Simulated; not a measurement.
# ScCr, a composed functional: a self-consistent calculation at fixed positions

Program: an electronic-structure code (development build), plane waves with its own PAW datasets. The cell is a known structure type with other elements put in, at an estimated volume. It was generated, and needn't be a real material.

## Input

Lengths are in Å, energies in eV and positions fractional. Keys for the starting density, mixing and convergence are left out.

```yaml
crystal:
  lattice:
    - [0.0, 2.394613, 2.394613]
    - [2.394613, 0.0, 2.394613]
    - [2.394613, 2.394613, 0.0]
  atoms:
    - { symbol: Sc, position: [0.0, 0.0, 0.0] }
    - { symbol: Cr, position: [0.5, 0.5, 0.5] }
kpoints:
  mp_grid: { grid: [6, 6, 6], shift: [0.0, 0.0, 0.0] }
magnetization:
  spin_polarized: false
scf:
  occupations: { method: fermi_dirac }
  lower_state_search: "off"
hamiltonian:
  pseudopotentials: { kind: paw }
  xc: { exchange: { slater: 0.5, rpbe: 0.5 }, correlation: pbe }
basis:
  ecutwfc: 420
```

## Result

- Free energy: -5440.4601 eV per cell, -2720.2301 eV per atom (its zero depends on the PAW datasets)
- Energy extrapolated to zero smearing: -5440.4117 eV per cell
- Valence electrons: 25
- k-points at the start of the run: 16
- Spin: not polarised

Electrons near each atom are the smooth valence density's integral over a sphere (radii in Å: Sc 1.40, Cr 1.40). The spheres may overlap, only waves up to 11 Å⁻¹ are summed, and the values aren't ionic charges.

| Atom | Electrons |
|---|---|
| Sc 1 | 10.51 |
| Cr 2 | 13.87 |

Long-wave Fourier components of the smooth valence density, as its integral over the cell times exp(-iG·r), in electrons:

| h k l | d, Å | Re | Im |
|---|---|---|---|
| 0 0 1 | 2.765 | -2.93 | 0.00 |
| 0 1 0 | 2.765 | -2.93 | 0.00 |
| 1 0 0 | 2.765 | -2.93 | 0.00 |
| 1 1 1 | 2.765 | -2.93 | 0.00 |
| 0 1 1 | 2.395 | 13.0 | 0.00 |
| 1 0 1 | 2.395 | 13.0 | 0.00 |
| 1 1 0 | 2.395 | 13.0 | 0.00 |
| 0 1 -1 | 1.693 | 8.54 | 0.00 |
| 1 0 -1 | 1.693 | 8.54 | 0.00 |
| 1 1 2 | 1.693 | 8.54 | 0.00 |
| 1 2 1 | 1.693 | 8.54 | 0.00 |
| 1 -1 0 | 1.693 | 8.54 | 0.00 |
| 2 1 1 | 1.693 | 8.54 | 0.00 |
| 0 1 2 | 1.444 | -2.06 | 0.00 |

This state isn't known to be the ground state.
